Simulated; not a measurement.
# Ca2Na2Ge2, r2SCAN: a self-consistent calculation at fixed positions

Program: an electronic-structure code (development build), plane waves with its own PAW datasets. The cell is a known structure type with other elements put in, at an estimated volume. It was generated, and needn't be a real material.

## Input

Lengths are in Å, energies in eV and positions fractional. Keys for the starting density, mixing and convergence are left out.

```yaml
crystal:
  lattice:
    - [4.696763, 0.0, 0.0]
    - [0.0, 4.696763, 0.0]
    - [0.0, 0.0, 7.711857]
  atoms:
    - { symbol: Ca, position: [0.0, 0.0, 0.0] }
    - { symbol: Ca, position: [0.5, 0.5, 0.0] }
    - { symbol: Na, position: [0.5, 0.0, 0.63839] }
    - { symbol: Na, position: [0.0, 0.5, 0.36161] }
    - { symbol: Ge, position: [0.5, 0.0, 0.22429] }
    - { symbol: Ge, position: [0.0, 0.5, 0.77571] }
kpoints:
  mp_grid: { grid: [4, 4, 3], shift: [0.5, 0.5, 0.5] }
magnetization:
  spin_polarized: false
scf:
  occupations: { method: fermi_dirac, width: 0.1193 }
  lower_state_search: "off"
hamiltonian:
  pseudopotentials: { kind: paw }
  xc: r2scan
basis:
  ecutwfc: 500
```

## Result

- Free energy: -15227.1967 eV per cell, -2537.8661 eV per atom (its zero depends on the PAW datasets)
- Energy extrapolated to zero smearing: -15227.0500 eV per cell
- Valence electrons: 66
- k-points at the start of the run: 6
- Spin: not polarised

Electrons near each atom are the smooth valence density's integral over a sphere (radii in Å: Ca 1.40, Na 1.40, Ge 1.40). The spheres may overlap, only waves up to 11 Å⁻¹ are summed, and the values aren't ionic charges.

| Atom | Electrons |
|---|---|
| Ca 1 | 8.51 |
| Ca 2 | 8.51 |
| Na 3 | 8.16 |
| Na 4 | 8.16 |
| Ge 5 | 12.88 |
| Ge 6 | 12.88 |

Long-wave Fourier components of the smooth valence density, as its integral over the cell times exp(-iG·r), in electrons:

| h k l | d, Å | Re | Im |
|---|---|---|---|
| 0 0 1 | 7.712 | 11.1 | 0.00 |
| 0 1 1 | 4.011 | 0.00 | -11.0 |
| 0 1 -1 | 4.011 | 0.00 | 11.0 |
| 1 0 1 | 4.011 | 0.00 | 11.0 |
| 1 0 -1 | 4.011 | 0.00 | -11.0 |
| 0 0 2 | 3.856 | -9.99 | 0.00 |
| 1 1 0 | 3.321 | -22.2 | 0.00 |
| 1 -1 0 | 3.321 | -22.2 | 0.00 |
| 1 1 1 | 3.050 | 16.7 | 0.00 |
| 1 1 -1 | 3.050 | 16.7 | 0.00 |
| 1 -1 1 | 3.050 | 16.7 | 0.00 |
| 1 -1 -1 | 3.050 | 16.7 | 0.00 |
| 0 1 2 | 2.980 | 0.00 | -19.3 |
| 0 1 -2 | 2.980 | 0.00 | 19.3 |

This state isn't known to be the ground state.
